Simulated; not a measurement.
# BiKS2, HSE06: a self-consistent calculation at fixed positions

Program: an electronic-structure code (development build), plane waves with its own PAW datasets. The cell is strained, with displaced atoms. It was generated, and needn't be a real material.

## Input

Lengths are in Å, energies in eV and positions fractional. Keys for the starting density, mixing and convergence are left out.

```yaml
crystal:
  lattice:
    - [2.036556, 3.527038, -0.000307]
    - [-2.035714, 3.526552, -6.5e-05]
    - [-0.000711, -2.35158, 7.263907]
  atoms:
    - { symbol: Bi, position: [0.952991, 0.033411, 0.989154] }
    - { symbol: K, position: [0.452566, 0.529833, 0.50856] }
    - { symbol: S, position: [0.752804, 0.712213, 0.209167] }
    - { symbol: S, position: [0.248504, 0.260487, 0.795188] }
kpoints:
  mp_grid: { grid: [3, 3, 2], shift: [0, 0, 0] }
magnetization:
  spin_polarized: false
scf:
  occupations: { method: fermi_dirac, width: 0.0831 }
hamiltonian:
  pseudopotentials: { kind: paw }
  xc: hse06
basis:
  ecutwfc: 420
```

## Result

The hybrid ran on the mesh above. Its free energy and density were then corrected to a 5×5×3 mesh, by adding the change that a PBE run showed between the two meshes.

- Free energy: -15747.1379 eV per cell, -3936.7845 eV per atom (its zero depends on the PAW datasets)
- Valence electrons: 36
- k-points at the start of the run: 10
- Spin: not polarised

Electrons near each atom are the smooth valence density's integral over a sphere (radii in Å: Bi 1.40, K 1.40, S 1.32). The spheres may overlap, only waves up to 11 Å⁻¹ are summed, and the values aren't ionic charges.

| Atom | Electrons |
|---|---|
| Bi 1 | 12.64 |
| K 2 | 7.87 |
| S 3 | 5.31 |
| S 4 | 5.38 |

Long-wave Fourier components of the smooth valence density, as the integral over the cell of the density times exp(-iG·r), in electrons:

| h k l | d, Å | Re | Im |
|---|---|---|---|
| 0 0 1 | 7.264 | 8.01 | 1.23 |
| 0 0 2 | 3.632 | 8.97 | 0.79 |
| 1 0 0 | 3.482 | 3.24 | 0.87 |
| 1 1 -1 | 3.482 | 2.48 | -0.84 |
| 0 1 0 | 3.481 | 2.16 | -0.84 |
| 1 0 -1 | 3.356 | 7.59 | 3.82 |
| 1 1 0 | 3.355 | 7.90 | 0.84 |
| 0 1 -1 | 3.355 | 7.60 | -3.76 |
| 1 1 -2 | 2.961 | 17.4 | 1.22 |
| 1 0 1 | 2.961 | 17.2 | 3.83 |
| 0 1 1 | 2.960 | 17.3 | -1.88 |
| 1 0 -2 | 2.742 | 0.45 | -0.75 |
| 1 1 1 | 2.741 | 0.65 | 0.71 |
| 0 1 -2 | 2.741 | 0.41 | -2.23 |

This state isn't known to be the ground state.
